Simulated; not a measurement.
# Ce4InGe4Ni2, a composed functional: a self-consistent calculation at fixed positions

Program: an electronic-structure code (development build), plane waves with its own PAW datasets. The cell is a known structure type with other elements put in, at an estimated volume. It was generated, and needn't be a real material.

## Input

Lengths are in Å, energies in eV and positions fractional. Keys for the starting density, mixing and convergence are left out.

```yaml
crystal:
  lattice:
    - [0.0, 4.34043, 0.0]
    - [7.935255, -2.170215, 0.0]
    - [2.287293, 0.0, -6.84711]
  atoms:
    - { symbol: Ce, position: [0.40907, 0.81814, 0.38928] }
    - { symbol: Ce, position: [0.59093, 0.18186, 0.61072] }
    - { symbol: Ce, position: [0.34474, 0.68948, 0.93673] }
    - { symbol: Ce, position: [0.65526, 0.31052, 0.06327] }
    - { symbol: In, position: [0.0, 0.0, 0.0] }
    - { symbol: Ge, position: [0.20178, 0.40356, 0.73411] }
    - { symbol: Ge, position: [0.79822, 0.59644, 0.26589] }
    - { symbol: Ge, position: [0.0649, 0.1298, 0.33817] }
    - { symbol: Ge, position: [0.9351, 0.8702, 0.66183] }
    - { symbol: Ni, position: [0.21761, 0.43522, 0.3593] }
    - { symbol: Ni, position: [0.78239, 0.56478, 0.6407] }
kpoints:
  mp_grid: { grid: [4, 3, 3], shift: [0.0, 0.5, 0.5] }
magnetization:
  spin_polarized: false
scf:
  occupations: { method: fermi_dirac }
  lower_state_search: "off"
hamiltonian:
  pseudopotentials: { kind: paw }
  xc: { exchange: { pbe: 0.66, slater: 0.34 }, correlation: pbe }
basis:
  ecutwfc: 420
```

## Result

- Free energy: -60147.0829 eV per cell, -5467.9166 eV per atom (its zero depends on the PAW datasets)
- Energy extrapolated to zero smearing: -60146.6957 eV per cell
- Valence electrons: 153
- k-points at the start of the run: 19
- Spin: not polarised

Electrons near each atom are the smooth valence density's integral over a sphere (radii in Å: Ce 1.40, In 1.40, Ge 1.40, Ni 1.38). The spheres may overlap, only waves up to 11 Å⁻¹ are summed, and the values aren't ionic charges.

| Atom | Electrons |
|---|---|
| Ce 1 | 9.36 |
| Ce 2 | 9.36 |
| Ce 3 | 9.35 |
| Ce 4 | 9.35 |
| In 5 | 11.49 |
| Ge 6 | 13.06 |
| Ge 7 | 13.06 |
| Ge 8 | 13.13 |
| Ge 9 | 13.13 |
| Ni 10 | 17.64 |
| Ni 11 | 17.64 |

Long-wave Fourier components of the smooth valence density, as its integral over the cell times exp(-iG·r), in electrons:

| h k l | d, Å | Re | Im |
|---|---|---|---|
| 0 1 0 | 7.526 | -22.4 | 0.00 |
| 0 0 1 | 6.847 | -23.1 | 0.00 |
| 0 1 1 | 6.121 | 3.89 | 0.00 |
| 0 1 -1 | 4.416 | 19.3 | 0.00 |
| 1 0 0 | 4.170 | 23.6 | 0.00 |
| 1 -1 0 | 4.170 | 23.6 | 0.00 |
| 0 2 1 | 3.853 | -18.7 | 0.00 |
| 0 2 0 | 3.763 | 18.5 | 0.00 |
| 1 0 1 | 3.709 | -14.0 | 0.00 |
| 1 -1 -1 | 3.709 | -14.0 | 0.00 |
| 0 1 2 | 3.572 | 26.9 | 0.00 |
| 1 0 -1 | 3.430 | 4.93 | 0.00 |
| 1 -1 1 | 3.430 | 4.93 | 0.00 |
| 0 0 2 | 3.424 | -17.2 | 0.00 |

This state isn't known to be the ground state.
